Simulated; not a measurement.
# NaSr3Be2F8, PBEsol: a self-consistent calculation at fixed positions

Program: an electronic-structure code (development build), plane waves with its own PAW datasets. The cell is a known structure type with other elements put in, at an estimated volume. It was generated, and needn't be a real material.

## Input

Lengths are in Å, energies in eV and positions fractional. Keys for the starting density, mixing and convergence are left out.

```yaml
crystal:
  lattice:
    - [5.480789, 0.0, 0.0]
    - [-2.740395, 4.746505, 0.0]
    - [0.0, 0.0, 7.133996]
  atoms:
    - { symbol: Na, position: [0.0, 0.0, 0.0] }
    - { symbol: Sr, position: [0.0, 0.0, 0.5] }
    - { symbol: Sr, position: [0.3333, 0.6667, 0.145] }
    - { symbol: Sr, position: [0.6667, 0.3333, 0.855] }
    - { symbol: Be, position: [0.3333, 0.6667, 0.743] }
    - { symbol: Be, position: [0.6667, 0.3333, 0.257] }
    - { symbol: F, position: [0.3333, 0.6667, 0.542] }
    - { symbol: F, position: [0.6667, 0.3333, 0.458] }
    - { symbol: F, position: [0.188, 0.812, 0.827] }
    - { symbol: F, position: [0.188, 0.376, 0.827] }
    - { symbol: F, position: [0.624, 0.812, 0.827] }
    - { symbol: F, position: [0.812, 0.188, 0.173] }
    - { symbol: F, position: [0.376, 0.188, 0.173] }
    - { symbol: F, position: [0.812, 0.624, 0.173] }
kpoints:
  mp_grid: { grid: [4, 4, 3], shift: [0.0, 0.0, 0.5] }
magnetization:
  spin_polarized: false
scf:
  occupations: { method: fermi_dirac }
  lower_state_search: "off"
hamiltonian:
  pseudopotentials: { kind: paw }
  xc: pbesol
basis:
  ecutwfc: 420
```

## Result

- Free energy: -18550.9274 eV per cell, -1325.0662 eV per atom (its zero depends on the PAW datasets)
- Energy extrapolated to zero smearing: -18550.8316 eV per cell
- Valence electrons: 99
- k-points at the start of the run: 17
- Spin: not polarised

Electrons near each atom are the smooth valence density's integral over a sphere (radii in Å: Na 1.40, Sr 1.40, Be 1.31, F 0.96). The spheres may overlap, only waves up to 11 Å⁻¹ are summed, and the values aren't ionic charges.

| Atom | Electrons |
|---|---|
| Na 1 | 8.79 |
| Sr 2 | 8.00 |
| Sr 3 | 8.12 |
| Sr 4 | 8.12 |
| Be 5 | 7.41 |
| Be 6 | 7.41 |
| F 7 | 6.77 |
| F 8 | 6.77 |
| F 9 | 6.79 |
| F 10 | 6.79 |
| F 11 | 6.79 |
| F 12 | 6.79 |
| F 13 | 6.79 |
| F 14 | 6.79 |

Long-wave Fourier components of the smooth valence density, as its integral over the cell times exp(-iG·r), in electrons:

| h k l | d, Å | Re | Im |
|---|---|---|---|
| 0 0 1 | 7.134 | 15.7 | 0.00 |
| 0 1 0 | 4.747 | 0.74 | 0.00 |
| 1 0 0 | 4.747 | 0.74 | 0.00 |
| 1 -1 0 | 4.747 | 0.72 | 0.00 |
| 0 1 1 | 3.952 | -4.54 | 0.00 |
| 0 1 -1 | 3.952 | 12.1 | 0.00 |
| 1 0 1 | 3.952 | 12.1 | 0.00 |
| 1 0 -1 | 3.952 | -4.54 | 0.00 |
| 1 -1 1 | 3.952 | -4.54 | 0.00 |
| 1 -1 -1 | 3.952 | 12.1 | 0.00 |
| 0 0 2 | 3.567 | -1.29 | 0.00 |
| 0 1 2 | 2.852 | 9.37 | 0.00 |
| 0 1 -2 | 2.852 | 5.43 | 0.00 |
| 1 0 2 | 2.852 | 5.43 | 0.00 |

This state isn't known to be the ground state.
